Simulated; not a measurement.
# NiTiSn, a composed functional: a self-consistent calculation at fixed positions

Program: an electronic-structure code (development build), plane waves with its own PAW datasets. The cell matches entry 1540336 of the Crystallography Open Database, at 0.989 times its volume per atom.

## Input

Lengths are in Å, energies in eV and positions fractional. Keys for the starting density, mixing and convergence are left out.

```yaml
crystal:
  lattice:
    - [0.0, 2.957162, 2.957162]
    - [2.957162, 0.0, 2.957162]
    - [2.957162, 2.957162, 0.0]
  atoms:
    - { symbol: Ni, position: [0.0, 0.0, 0.0] }
    - { symbol: Ti, position: [0.25, 0.25, 0.25] }
    - { symbol: Sn, position: [0.5, 0.5, 0.5] }
kpoints:
  mp_grid: { grid: [3, 3, 3], shift: [0, 0, 0] }
magnetization:
  spin_polarized: false
scf:
  occupations: { method: fermi_dirac }
hamiltonian:
  pseudopotentials: { kind: paw }
  xc:
    exchange: pbe
    correlation: pbe
    exx: { coeff: 0.112, omega: 0.242 }
basis:
  ecutwfc: 420
```

## Result

The hybrid ran on the mesh above. Its free energy and density were then corrected to a 5×5×5 mesh, by adding the change that a PBE run showed between the two meshes.

- Free energy: -14363.3588 eV per cell, -4787.7863 eV per atom (its zero depends on the PAW datasets)
- Valence electrons: 44
- k-points at the start of the run: 4
- Spin: not polarised

Electrons near each atom are the smooth valence density's integral over a sphere (radii in Å: Ni 1.38, Ti 1.40, Sn 1.40). The spheres may overlap, only waves up to 11 Å⁻¹ are summed, and the values aren't ionic charges.

| Atom | Electrons |
|---|---|
| Ni 1 | 17.72 |
| Ti 2 | 11.32 |
| Sn 3 | 12.57 |

Long-wave Fourier components of the smooth valence density, as its integral over the cell times exp(-iG·r), in electrons:

| h k l | d, Å | Re | Im |
|---|---|---|---|
| 0 1 0 | 3.415 | 5.38 | -7.96 |
| 1 0 0 | 3.415 | 5.38 | -7.96 |
| 0 0 1 | 3.415 | 5.38 | -7.96 |
| 1 1 1 | 3.415 | 5.38 | 7.96 |
| 0 1 1 | 2.957 | 14.4 | 0.00 |
| 1 0 1 | 2.957 | 14.4 | 0.00 |
| 1 1 0 | 2.957 | 14.4 | 0.00 |
| 0 1 -1 | 2.091 | 21.5 | 0.00 |
| 1 0 -1 | 2.091 | 21.5 | 0.00 |
| 1 1 2 | 2.091 | 21.5 | 0.00 |
| 1 2 1 | 2.091 | 21.5 | 0.00 |
| 1 -1 0 | 2.091 | 21.5 | 0.00 |
| 2 1 1 | 2.091 | 21.5 | 0.00 |
| 0 2 1 | 1.783 | 5.05 | 4.05 |

This state isn't known to be the ground state.
